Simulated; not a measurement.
# Cu4Ni, HSE06: a self-consistent calculation at fixed positions

Program: an electronic-structure code (development build), plane waves with its own PAW datasets. The cell is a known structure type with other elements put in, at an estimated volume. It was generated, and needn't be a real material.

## Input

Lengths are in Å, energies in eV and positions fractional. Keys for the starting density, mixing and convergence are left out.

```yaml
crystal:
  lattice:
    - [-2.48015014, 2.48015014, 2.48015014]
    - [2.48015014, -2.48015014, 2.48015014]
    - [2.48015014, 2.48015014, -2.48015014]
  atoms:
    - { symbol: Cu, position: [0.5, 0.5, 0.5], spin: 0.7 }
    - { symbol: Cu, position: [0.5, 0.0, 0.0], spin: 0.7 }
    - { symbol: Cu, position: [0.0, 0.0, 0.5], spin: 0.7 }
    - { symbol: Cu, position: [0.0, 0.5, 0.0], spin: 0.7 }
    - { symbol: Ni, position: [0.0, 0.0, 0.0], spin: 1.4 }
  symmetry: { detect: false, time_reversal: true }
kpoints:
  mp_grid: { grid: [3, 3, 3], shift: [0, 0, 0] }
magnetization:
  spin_polarized: true
scf:
  occupations: { method: fermi_dirac }
hamiltonian:
  pseudopotentials: { kind: paw }
  xc: hse06
basis:
  ecutwfc: 420
```

## Result

The hybrid ran on the mesh above. Its free energy and density were then corrected to a 5×5×5 mesh, by adding the change that a PBE run showed between the two meshes.

- Free energy: -32330.3928 eV per cell, -6466.0786 eV per atom (its zero depends on the PAW datasets)
- Valence electrons: 94
- k-points at the start of the run: 14
- Spin: collinear
- Total spin moment of the cell: about 0.5 μB

Electrons near each atom are the smooth valence density's integral over a sphere (radii in Å: Cu 1.40, Ni 1.38). The spheres may overlap, only waves up to 11 Å⁻¹ are summed, and the values aren't ionic charges. The spin moments are the program's own, from other spheres that don't overlap.

| Atom | Electrons | Spin moment, μB |
|---|---|---|
| Cu 1 | 19.01 | 0.06 |
| Cu 2 | 19.02 | 0.00 |
| Cu 3 | 19.02 | 0.00 |
| Cu 4 | 19.02 | 0.02 |
| Ni 5 | 19.15 | 0.53 |

Long-wave Fourier components of the smooth valence density, as its integral over the cell times exp(-iG·r), in electrons:

| h k l | d, Å | Re | Im |
|---|---|---|---|
| 0 0 1 | 3.507 | 14.6 | 0.00 |
| 0 1 0 | 3.507 | 14.6 | 0.00 |
| 0 1 -1 | 3.507 | 14.6 | 0.00 |
| 1 0 0 | 3.507 | 14.6 | 0.00 |
| 1 0 -1 | 3.507 | 14.6 | 0.00 |
| 1 -1 0 | 3.507 | 14.6 | 0.00 |
| 1 1 -1 | 2.480 | -40.6 | 0.00 |
| 1 -1 1 | 2.480 | -40.5 | 0.00 |
| 1 -1 -1 | 2.480 | -40.6 | 0.00 |
| 0 2 -1 | 2.025 | 10.6 | 0.00 |
| 1 1 0 | 2.025 | 10.6 | 0.00 |
| 1 1 -2 | 2.025 | 10.6 | 0.00 |
| 2 0 -1 | 2.025 | 10.6 | 0.00 |
| 0 1 1 | 2.025 | 10.6 | 0.00 |

This state isn't known to be the ground state.
